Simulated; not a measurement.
# Ce2Pd6B2, a composed functional: a self-consistent calculation at fixed positions

Program: an electronic-structure code (development build), plane waves with its own PAW datasets. The cell is a slab in vacuum. It was generated, and needn't be a real material.

## Input

Lengths are in Å, energies in eV and positions fractional. Keys for the starting density, mixing and convergence are left out.

```yaml
crystal:
  lattice:
    - [5.888024, 0.0, 0.0]
    - [-0.008081, -4.248809, 0.0]
    - [0.0, 0.0, 21.44099998]
  atoms:
    - { symbol: Ce, position: [0.126044, 0.996996, 0.40063749] }
    - { symbol: Ce, position: [0.631106, 0.019051, 0.53596648] }
    - { symbol: Pd, position: [0.383633, 0.501123, 0.46759165] }
    - { symbol: Pd, position: [0.885766, 0.521371, 0.6035417] }
    - { symbol: Pd, position: [0.874694, 0.526476, 0.46619773] }
    - { symbol: Pd, position: [0.37573, 0.520794, 0.60356327] }
    - { symbol: Pd, position: [0.628194, 0.996637, 0.39643673] }
    - { symbol: Pd, position: [0.122377, 0.028681, 0.53217977] }
    - { symbol: B, position: [0.630098, 0.505947, 0.39679039] }
    - { symbol: B, position: [0.120479, 0.49518, 0.53815743] }
kpoints:
  mp_grid: { grid: [3, 4, 1], shift: [0.5, 0.0, 0.0] }
magnetization:
  spin_polarized: false
scf:
  occupations: { method: fermi_dirac, width: 0.1499 }
  lower_state_search: "off"
hamiltonian:
  pseudopotentials: { kind: paw }
  xc:
    exchange: { pbe: { weight: 1.0, kappa: 1.199, mu: 0.2291 } }
    correlation: pbesol
efield:
  axis: 3
  dipole_correction: true
basis:
  ecutwfc: 420
```

## Result

- Free energy: -55488.9567 eV per cell, -5548.8957 eV per atom (its zero depends on the PAW datasets)
- Energy extrapolated to zero smearing: -55488.3531 eV per cell
- Valence electrons: 138
- k-points at the start of the run: 7
- Spin: not polarised

Electrons near each atom are the smooth valence density's integral over a sphere (radii in Å: Ce 1.40, Pd 1.40, B 1.15). The spheres may overlap, only waves up to 11 Å⁻¹ are summed, and the values aren't ionic charges.

| Atom | Electrons |
|---|---|
| Ce 1 | 9.41 |
| Ce 2 | 9.45 |
| Pd 3 | 17.62 |
| Pd 4 | 17.38 |
| Pd 5 | 17.67 |
| Pd 6 | 17.31 |
| Pd 7 | 17.52 |
| Pd 8 | 17.62 |
| B 9 | 2.89 |
| B 10 | 3.42 |

Long-wave Fourier components of the smooth valence density, as its integral over the cell times exp(-iG·r), in electrons:

| h k l | d, Å | Re | Im |
|---|---|---|---|
| 0 0 1 | 21.441 | -121 | 1.74 |
| 0 0 2 | 10.720 | 78.2 | -2.50 |
| 0 0 3 | 7.147 | -27.8 | 1.48 |
| 1 0 0 | 5.888 | 0.59 | 0.83 |
| 1 0 1 | 5.678 | 4.48 | 6.54 |
| 1 0 -1 | 5.678 | -8.12 | -5.41 |
| 0 0 4 | 5.360 | -10.5 | 1.51 |
| 1 0 2 | 5.161 | -5.40 | -13.7 |
| 1 0 -2 | 5.161 | 15.0 | 5.71 |
| 1 0 3 | 4.544 | 2.67 | 17.8 |
| 1 0 -3 | 4.544 | -18.4 | -2.49 |
| 0 0 5 | 4.288 | 26.3 | -5.71 |
| 0 1 0 | 4.249 | -18.2 | 3.26 |
| 0 1 1 | 4.168 | 15.3 | -21.2 |

This state isn't known to be the ground state.
